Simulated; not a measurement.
# Fe2Sb2Sr, r2SCAN: a self-consistent calculation at fixed positions

Program: an electronic-structure code (development build), plane waves with its own PAW datasets. The cell is a known structure type with other elements put in, then strained and with its atoms displaced. It was generated, and needn't be a real material.

## Input

Lengths are in Å, energies in eV and positions fractional. Keys for the starting density, mixing and convergence are left out.

```yaml
crystal:
  lattice:
    - [2.282406, 3.951524, 0.001512]
    - [-2.290506, 3.956201, 0.00425]
    - [-0.004649, 0.005649, 7.759921]
  atoms:
    - { symbol: Fe, position: [0.343775, 0.3531, 0.615729] }
    - { symbol: Fe, position: [0.677418, 0.666403, 0.384204] }
    - { symbol: Sb, position: [0.362943, 0.325541, 0.25267] }
    - { symbol: Sb, position: [0.669038, 0.689652, 0.732119] }
    - { symbol: Sr, position: [0.000888, 0.978728, 0.996823] }
kpoints:
  mp_grid: { grid: [5, 5, 3], shift: [0.0, 0.0, 0.5] }
magnetization:
  spin_polarized: false
scf:
  occupations: { method: fermi_dirac, width: 0.0319 }
  lower_state_search: "off"
hamiltonian:
  pseudopotentials: { kind: paw }
  xc: r2scan
basis:
  ecutwfc: 500
```

## Result

- Free energy: -25522.1823 eV per cell, -5104.4365 eV per atom (its zero depends on the PAW datasets)
- Energy extrapolated to zero smearing: -25522.1665 eV per cell
- Valence electrons: 72
- k-points at the start of the run: 38
- Spin: not polarised

Electrons near each atom are the smooth valence density's integral over a sphere (radii in Å: Fe 1.40, Sb 1.40, Sr 1.40). The spheres may overlap, only waves up to 11 Å⁻¹ are summed, and the values aren't ionic charges.

| Atom | Electrons |
|---|---|
| Fe 1 | 15.17 |
| Fe 2 | 15.17 |
| Sb 3 | 13.14 |
| Sb 4 | 13.17 |
| Sr 5 | 8.02 |

Long-wave Fourier components of the smooth valence density, as its integral over the cell times exp(-iG·r), in electrons:

| h k l | d, Å | Re | Im |
|---|---|---|---|
| 0 0 1 | 7.760 | -15.8 | 0.08 |
| 0 1 0 | 3.962 | -17.3 | 2.12 |
| 1 0 0 | 3.955 | -19.2 | 2.07 |
| 1 1 0 | 3.954 | -16.4 | 3.90 |
| 0 0 2 | 3.880 | -12.3 | -1.79 |
| 0 1 1 | 3.531 | 11.6 | -0.64 |
| 0 1 -1 | 3.526 | 20.6 | -0.96 |
| 1 1 1 | 3.525 | 16.6 | -0.14 |
| 1 0 -1 | 3.524 | 17.3 | -2.34 |
| 1 0 1 | 3.523 | 13.2 | -0.66 |
| 1 1 -1 | 3.521 | 11.9 | 0.91 |
| 0 1 2 | 2.775 | -6.49 | 2.33 |
| 1 1 2 | 2.771 | 28.7 | -1.99 |
| 1 0 -2 | 2.770 | 29.1 | -2.86 |

This state isn't known to be the ground state.
